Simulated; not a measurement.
# Cr4O6, ωPBEh: a self-consistent calculation at fixed positions

Program: an electronic-structure code (development build), plane waves with its own PAW datasets. The cell is strained, with displaced atoms. It was generated, and needn't be a real material.

## Input

Lengths are in Å, energies in eV and positions fractional. Keys for the starting density, mixing and convergence are left out.

```yaml
crystal:
  lattice:
    - [5.4572687, 0.02665111, -0.02135659]
    - [3.15198802, 4.50800999, 0.00782416]
    - [3.12182362, 1.67160085, 4.14462816]
  atoms:
    - { symbol: Cr, position: [0.11042009, 0.09582348, 0.10007375] }
    - { symbol: Cr, position: [0.42875591, 0.39696927, 0.40098837] }
    - { symbol: Cr, position: [0.93186718, 0.8800187, 0.89114313] }
    - { symbol: Cr, position: [0.60079366, 0.58640335, 0.61691506] }
    - { symbol: O, position: [0.70897183, 0.78498394, 0.23374041] }
    - { symbol: O, position: [0.2087172, 0.68965988, 0.81645077] }
    - { symbol: O, position: [0.80214866, 0.25730593, 0.71109121] }
    - { symbol: O, position: [0.29054279, 0.21944937, 0.73419678] }
    - { symbol: O, position: [0.75761943, 0.29605714, 0.18599189] }
    - { symbol: O, position: [0.18058377, 0.74054905, 0.3314249] }
kpoints:
  mp_grid: { grid: [3, 3, 3], shift: [0, 0, 0] }
magnetization:
  spin_polarized: false
scf:
  occupations: { method: fermi_dirac }
hamiltonian:
  pseudopotentials: { kind: paw }
  xc: wpbeh
basis:
  ecutwfc: 420
```

## Result

The hybrid ran on the mesh above. Its free energy and density were then corrected to a 4×4×4 mesh, by adding the change that a PBE run showed between the two meshes.

- Free energy: -16885.6866 eV per cell, -1688.5687 eV per atom (its zero depends on the PAW datasets)
- Valence electrons: 92
- k-points at the start of the run: 14
- Spin: not polarised

Electrons near each atom are the smooth valence density's integral over a sphere (radii in Å: Cr 1.40, O 0.95). The spheres may overlap, only waves up to 11 Å⁻¹ are summed, and the values aren't ionic charges.

| Atom | Electrons |
|---|---|
| Cr 1 | 17.75 |
| Cr 2 | 18.76 |
| Cr 3 | 19.49 |
| Cr 4 | 17.37 |
| O 5 | 6.24 |
| O 6 | 7.24 |
| O 7 | 6.45 |
| O 8 | 6.50 |
| O 9 | 6.51 |
| O 10 | 6.26 |

Long-wave Fourier components of the smooth valence density, as its integral over the cell times exp(-iG·r), in electrons:

| h k l | d, Å | Re | Im |
|---|---|---|---|
| 1 1 1 | 4.633 | -2.58 | -0.54 |
| 1 0 0 | 4.167 | 2.51 | -0.24 |
| 0 1 0 | 4.166 | -2.91 | 0.17 |
| 0 0 1 | 4.149 | 0.63 | 1.84 |
| 0 1 1 | 3.717 | 20.5 | -0.16 |
| 1 1 0 | 3.703 | 23.6 | 1.33 |
| 1 0 1 | 3.661 | 23.6 | 0.88 |
| 1 2 1 | 2.733 | -35.2 | -2.83 |
| 2 1 1 | 2.712 | -33.0 | 5.67 |
| 1 1 2 | 2.707 | -35.3 | 4.08 |
| 1 0 -1 | 2.526 | 24.4 | -2.19 |
| 1 -1 0 | 2.519 | 24.7 | -6.62 |
| 0 1 -1 | 2.508 | 24.2 | 2.82 |
| 1 2 2 | 2.355 | -0.88 | -2.08 |

This state isn't known to be the ground state.
